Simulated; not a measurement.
# Au2Cl6K2, a composed functional: a self-consistent calculation at fixed positions

Program: an electronic-structure code (development build), plane waves with its own PAW datasets. The cell is a slab in vacuum. It was generated, and needn't be a real material.

## Input

Lengths are in Å, energies in eV and positions fractional. Keys for the starting density, mixing and convergence are left out.

```yaml
crystal:
  lattice:
    - [7.170082, 0.0, 0.0]
    - [3.720052, 6.571923, 0.0]
    - [0.0, 0.0, 18.567103]
  atoms:
    - { symbol: Au, position: [0.694155, 0.72927, 0.202115] }
    - { symbol: Cl, position: [0.876405, 0.353635, 0.108051] }
    - { symbol: Cl, position: [0.485543, 0.139461, 0.287621] }
    - { symbol: K, position: [0.339341, 0.404177, 0.128694] }
    - { symbol: K, position: [0.000972, 0.08377, 0.280089] }
    - { symbol: Cl, position: [0.392546, 0.874904, 0.127441] }
    - { symbol: Cl, position: [0.516152, 0.607467, 0.273887] }
    - { symbol: Cl, position: [0.973844, 0.607499, 0.271786] }
    - { symbol: Cl, position: [0.824496, 0.87642, 0.128026] }
    - { symbol: Au, position: [0.041345, 0.045359, 0.039464] }
kpoints:
  mp_grid: { grid: [3, 3, 1], shift: [0.5, 0.0, 0.0] }
magnetization:
  spin_polarized: false
scf:
  occupations: { method: fermi_dirac }
  lower_state_search: "off"
hamiltonian:
  pseudopotentials: { kind: paw }
  xc: { exchange: { rpw86: 0.32, slater: 0.68 }, correlation: pbe }
basis:
  ecutwfc: 420
```

## Result

- Free energy: -35132.4670 eV per cell, -3513.2467 eV per atom (its zero depends on the PAW datasets)
- Energy extrapolated to zero smearing: -35132.4375 eV per cell
- Valence electrons: 98
- k-points at the start of the run: 5
- Spin: not polarised

Electrons near each atom are the smooth valence density's integral over a sphere (radii in Å: Au 1.40, Cl 1.28, K 1.40). The spheres may overlap, only waves up to 11 Å⁻¹ are summed, and the values aren't ionic charges.

| Atom | Electrons |
|---|---|
| Au 1 | 18.12 |
| Cl 2 | 6.12 |
| Cl 3 | 6.08 |
| K 4 | 7.76 |
| K 5 | 7.75 |
| Cl 6 | 6.19 |
| Cl 7 | 6.16 |
| Cl 8 | 6.28 |
| Cl 9 | 6.23 |
| Au 10 | 17.62 |

Long-wave Fourier components of the smooth valence density, as its integral over the cell times exp(-iG·r), in electrons:

| h k l | d, Å | Re | Im |
|---|---|---|---|
| 0 0 1 | 18.567 | 39.3 | -72.1 |
| 0 0 2 | 9.284 | -24.6 | -36.6 |
| 0 1 0 | 6.572 | 13.8 | 10.4 |
| 1 1 0 | 6.348 | -1.51 | -16.0 |
| 1 0 0 | 6.240 | 9.95 | 12.0 |
| 0 1 1 | 6.195 | 26.8 | -1.89 |
| 0 1 -1 | 6.195 | -0.73 | 2.43 |
| 0 0 3 | 6.189 | -5.05 | 2.51 |
| 1 1 1 | 6.007 | -0.63 | 0.41 |
| 1 1 -1 | 6.007 | 16.6 | -21.4 |
| 1 0 1 | 5.915 | 27.2 | 2.29 |
| 1 0 -1 | 5.915 | -0.63 | -1.32 |
| 0 1 2 | 5.364 | 21.7 | -21.2 |
| 0 1 -2 | 5.364 | 6.33 | -13.9 |

This state isn't known to be the ground state.
